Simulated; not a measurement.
# CCl3, r2SCAN: a self-consistent calculation at fixed positions

Program: an electronic-structure code (development build), plane waves with its own PAW datasets. The system is an isolated atom, molecule or cluster in a periodic box.

## Input

Lengths are in Å, energies in eV and positions fractional. Keys for the starting density, mixing and convergence are left out.

```yaml
crystal:
  lattice:
    - [11.57109, 0.0, 0.0]
    - [0.0, 12.454708, 0.0]
    - [0.0, 0.0, 10.148162]
  atoms:
    - { symbol: C, position: [0.460685127, 0.490334125, 0.544673504], spin: 1.0 }
    - { symbol: Cl, position: [0.610168161, 0.497594813, 0.498077045], spin: 0.0 }
    - { symbol: Cl, position: [0.389831839, 0.613694164, 0.506803152], spin: 0.0 }
    - { symbol: Cl, position: [0.392587903, 0.386305836, 0.455326496], spin: 0.0 }
kpoints:
  mp_grid: { grid: [1, 1, 1], shift: [0.0, 0.0, 0.0] }
magnetization:
  spin_polarized: true
scf:
  occupations: { method: gaussian, width: 0.0412 }
hamiltonian:
  pseudopotentials: { kind: paw }
  xc: r2scan
basis:
  ecutwfc: 500
```

## Result

- Free energy: -3501.4191 eV per cell, -875.3548 eV per atom (its zero depends on the PAW datasets)
- Energy extrapolated to zero smearing: -3501.4191 eV per cell
- Valence electrons: 25
- k-points at the start of the run: 1
- Spin: collinear
- Total spin moment of the cell: about 1.0 μB

Electrons near each atom are the smooth valence density's integral over a sphere (radii in Å: C 1.06, Cl 1.28). The spheres may overlap, only waves up to 11 Å⁻¹ are summed, and the values aren't ionic charges. The spin moments are the program's own, from other spheres that don't overlap.

| Atom | Electrons | Spin moment, μB |
|---|---|---|
| C 1 | 3.84 | 0.41 |
| Cl 2 | 6.29 | 0.06 |
| Cl 3 | 6.31 | 0.05 |
| Cl 4 | 6.33 | 0.05 |

Long-wave Fourier components of the smooth valence density, as its integral over the cell times exp(-iG·r), in electrons:

| h k l | d, Å | Re | Im |
|---|---|---|---|
| 0 1 0 | 12.455 | -20.7 | -0.33 |
| 1 0 0 | 11.571 | -19.2 | -5.07 |
| 0 0 1 | 10.148 | -23.0 | -0.55 |
| 1 1 0 | 8.477 | 16.0 | 3.26 |
| 1 -1 0 | 8.477 | 15.9 | 2.60 |
| 0 1 1 | 7.867 | 17.8 | 0.35 |
| 0 1 -1 | 7.867 | 20.3 | -0.04 |
| 1 0 1 | 7.630 | 17.0 | 4.82 |
| 1 0 -1 | 7.630 | 18.3 | 4.33 |
| 1 1 1 | 6.506 | -13.5 | -2.02 |
| 1 1 -1 | 6.506 | -16.2 | -3.58 |
| 1 -1 1 | 6.506 | -15.1 | -3.16 |
| 1 -1 -1 | 6.506 | -14.0 | -1.68 |
| 0 2 0 | 6.227 | 10.9 | 0.57 |

This state isn't known to be the ground state.
